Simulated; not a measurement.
# MnAgF3, r2SCAN: a self-consistent calculation at fixed positions

Program: an electronic-structure code (development build), plane waves with its own PAW datasets. The cell is a known structure type with other elements put in, then strained and with its atoms displaced. It was generated, and needn't be a real material.

## Input

Lengths are in Å, energies in eV and positions fractional. Keys for the starting density, mixing and convergence are left out.

```yaml
crystal:
  lattice:
    - [3.895804, 0.008591, 0.042259]
    - [0.008591, 3.862712, -0.005074]
    - [0.042259, -0.005074, 3.907857]
  atoms:
    - { symbol: Mn, position: [0.503168, 0.505526, 0.487196] }
    - { symbol: Ag, position: [0.00378, 0.001742, 0.010512] }
    - { symbol: F, position: [0.493388, 0.478617, 0.997819] }
    - { symbol: F, position: [0.996127, 0.48509, 0.498938] }
    - { symbol: F, position: [0.49326, 0.009421, 0.512201] }
kpoints:
  mp_grid: { grid: [5, 5, 5], shift: [0.5, 0.5, 0.5] }
magnetization:
  spin_polarized: false
scf:
  occupations: { method: gaussian, width: 0.0282 }
  lower_state_search: "off"
hamiltonian:
  pseudopotentials: { kind: paw }
  xc: r2scan
basis:
  ecutwfc: 500
```

## Result

- Free energy: -13936.0108 eV per cell, -2787.2022 eV per atom (its zero depends on the PAW datasets)
- Energy extrapolated to zero smearing: -13936.0097 eV per cell
- Valence electrons: 55
- k-points at the start of the run: 63
- Spin: not polarised

Electrons near each atom are the smooth valence density's integral over a sphere (radii in Å: Mn 1.40, Ag 1.40, F 0.96). The spheres may overlap, only waves up to 11 Å⁻¹ are summed, and the values aren't ionic charges.

| Atom | Electrons |
|---|---|
| Mn 1 | 15.25 |
| Ag 2 | 17.75 |
| F 3 | 6.77 |
| F 4 | 6.77 |
| F 5 | 6.78 |

Long-wave Fourier components of the smooth valence density, as the integral over the cell of the density times exp(-iG·r), in electrons:

| h k l | d, Å | Re | Im |
|---|---|---|---|
| 0 0 1 | 3.907 | -3.08 | -1.41 |
| 1 0 0 | 3.895 | -3.10 | -0.47 |
| 0 1 0 | 3.863 | -3.03 | -1.48 |
| 1 0 1 | 2.789 | 16.6 | -1.11 |
| 0 1 -1 | 2.751 | 16.4 | -0.74 |
| 1 1 0 | 2.749 | 16.4 | -0.57 |
| 0 1 1 | 2.743 | 16.5 | 0.00 |
| 1 -1 0 | 2.737 | 16.5 | -0.66 |
| 1 0 -1 | 2.729 | 16.3 | -0.11 |
| 1 1 1 | 2.263 | 14.7 | -0.23 |
| 1 -1 1 | 2.260 | 14.9 | -2.12 |
| 1 1 -1 | 2.234 | 14.7 | 2.94 |
| 1 -1 -1 | 2.224 | 14.5 | 1.06 |
| 0 0 2 | 1.954 | 27.1 | -0.34 |

This state isn't known to be the ground state. Spin polarisation was switched off, and a magnetic state may lie much lower.
